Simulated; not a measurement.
# Sn2H2Rb, r2SCAN: a self-consistent calculation at fixed positions

Program: an electronic-structure code (development build), plane waves with its own PAW datasets. The cell is a known structure type with other elements put in, at an estimated volume. It was generated, and needn't be a real material.

## Input

Lengths are in Å, energies in eV and positions fractional. Keys for the starting density, mixing and convergence are left out.

```yaml
crystal:
  lattice:
    - [2.452184, 4.247304, 0.0]
    - [-2.452184, 4.247304, 0.0]
    - [0.0, 0.0, 5.245749]
  atoms:
    - { symbol: Sn, position: [0.3333, 0.3334, 0.4656] }
    - { symbol: Sn, position: [0.6667, 0.6666, 0.5344] }
    - { symbol: H, position: [0.3333, 0.3334, 0.1067] }
    - { symbol: H, position: [0.6667, 0.6666, 0.8933] }
    - { symbol: Rb, position: [0.0, 0.0, 0.0] }
kpoints:
  mp_grid: { grid: [4, 4, 4], shift: [0.0, 0.0, 0.0] }
magnetization:
  spin_polarized: false
scf:
  occupations: { method: tetrahedron }
  lower_state_search: "off"
hamiltonian:
  pseudopotentials: { kind: paw }
  xc: r2scan
basis:
  ecutwfc: 500
```

## Result

- Free energy: -15387.6463 eV per cell, -3077.5293 eV per atom (its zero depends on the PAW datasets)
- Valence electrons: 39
- k-points at the start of the run: 24
- Spin: not polarised

Electrons near each atom are the smooth valence density's integral over a sphere (radii in Å: Sn 1.40, H 0.66, Rb 1.40). The spheres may overlap, only waves up to 11 Å⁻¹ are summed, and the values aren't ionic charges.

| Atom | Electrons |
|---|---|
| Sn 1 | 12.34 |
| Sn 2 | 12.34 |
| H 3 | 0.63 |
| H 4 | 0.63 |
| Rb 5 | 7.48 |

Long-wave Fourier components of the smooth valence density, as its integral over the cell times exp(-iG·r), in electrons:

| h k l | d, Å | Re | Im |
|---|---|---|---|
| 0 0 1 | 5.246 | -14.3 | 0.00 |
| 0 1 0 | 4.247 | -5.40 | 0.00 |
| 1 0 0 | 4.247 | -5.39 | 0.00 |
| 1 1 0 | 4.247 | -5.39 | 0.00 |
| 0 1 1 | 3.301 | 8.62 | 0.00 |
| 0 1 -1 | 3.301 | 16.7 | 0.00 |
| 1 0 1 | 3.301 | 8.61 | 0.00 |
| 1 0 -1 | 3.301 | 16.7 | 0.00 |
| 1 1 1 | 3.301 | 16.7 | 0.00 |
| 1 1 -1 | 3.301 | 8.61 | 0.00 |
| 0 0 2 | 2.623 | 16.9 | 0.00 |
| 1 2 0 | 2.452 | 17.6 | 0.00 |
| 1 -1 0 | 2.452 | 17.6 | 0.00 |
| 2 1 0 | 2.452 | 17.6 | 0.00 |

This state isn't known to be the ground state.
